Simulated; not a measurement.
# Ba2Mn2Cl8, r2SCAN: a self-consistent calculation at fixed positions

Program: an electronic-structure code (development build), plane waves with its own PAW datasets. The cell is a known structure type with other elements put in, then strained and with its atoms displaced. It was generated, and needn't be a real material.

## Input

Lengths are in Å, energies in eV and positions fractional. Keys for the starting density, mixing and convergence are left out.

```yaml
crystal:
  lattice:
    - [5.094415, 0.000547, 0.003906]
    - [2.546229, -9.207753, 0.004488]
    - [-0.005553, 0.002014, -7.23959]
  atoms:
    - { symbol: Ba, position: [0.86551, 0.317944, 0.545324] }
    - { symbol: Ba, position: [0.183352, 0.671975, 0.049478] }
    - { symbol: Mn, position: [0.381874, 0.15716, 0.998283] }
    - { symbol: Mn, position: [0.566012, 0.836779, 0.510627] }
    - { symbol: Cl, position: [0.361219, 0.312778, 0.287056] }
    - { symbol: Cl, position: [0.659676, 0.667155, 0.762858] }
    - { symbol: Cl, position: [0.317099, 0.413384, 0.803985] }
    - { symbol: Cl, position: [0.704107, 0.598511, 0.297277] }
    - { symbol: Cl, position: [0.471032, 0.079543, 0.686596] }
    - { symbol: Cl, position: [0.537932, 0.925216, 0.174276] }
    - { symbol: Cl, position: [0.923571, 0.147973, 0.986681] }
    - { symbol: Cl, position: [0.085039, 0.8414, 0.489534] }
kpoints:
  mp_grid: { grid: [4, 2, 3], shift: [0.0, 0.0, 0.5] }
magnetization:
  spin_polarized: false
scf:
  occupations: { method: fermi_dirac }
  lower_state_search: "off"
hamiltonian:
  pseudopotentials: { kind: paw }
  xc: r2scan
basis:
  ecutwfc: 500
```

## Result

- Free energy: -28423.7887 eV per cell, -2368.6491 eV per atom (its zero depends on the PAW datasets)
- Energy extrapolated to zero smearing: -28423.5559 eV per cell
- Valence electrons: 106
- k-points at the start of the run: 14
- Spin: not polarised

Electrons near each atom are the smooth valence density's integral over a sphere (radii in Å: Ba 1.40, Mn 1.40, Cl 1.28). The spheres may overlap, only waves up to 11 Å⁻¹ are summed, and the values aren't ionic charges.

| Atom | Electrons |
|---|---|
| Ba 1 | 7.26 |
| Ba 2 | 7.27 |
| Mn 3 | 14.04 |
| Mn 4 | 13.97 |
| Cl 5 | 6.24 |
| Cl 6 | 6.25 |
| Cl 7 | 6.25 |
| Cl 8 | 6.25 |
| Cl 9 | 6.24 |
| Cl 10 | 6.22 |
| Cl 11 | 6.22 |
| Cl 12 | 6.21 |

Long-wave Fourier components of the smooth valence density, as its integral over the cell times exp(-iG·r), in electrons:

| h k l | d, Å | Re | Im |
|---|---|---|---|
| 0 1 0 | 9.208 | 9.99 | 0.18 |
| 0 0 1 | 7.240 | -0.28 | 1.25 |
| 0 1 -1 | 5.693 | -3.57 | -18.1 |
| 0 1 1 | 5.690 | 5.23 | -18.1 |
| 1 0 0 | 4.910 | -25.8 | -3.83 |
| 1 1 0 | 4.910 | -24.6 | -4.21 |
| 0 2 0 | 4.604 | -17.6 | -2.40 |
| 1 1 -1 | 4.066 | -1.07 | 14.6 |
| 1 0 -1 | 4.066 | 1.23 | -16.4 |
| 1 0 1 | 4.061 | 0.53 | -17.8 |
| 1 1 1 | 4.060 | -0.10 | 14.0 |
| 1 -1 0 | 3.921 | 1.23 | 0.51 |
| 1 2 0 | 3.920 | -2.16 | 0.30 |
| 0 2 -1 | 3.886 | -0.89 | -33.3 |

This state isn't known to be the ground state.
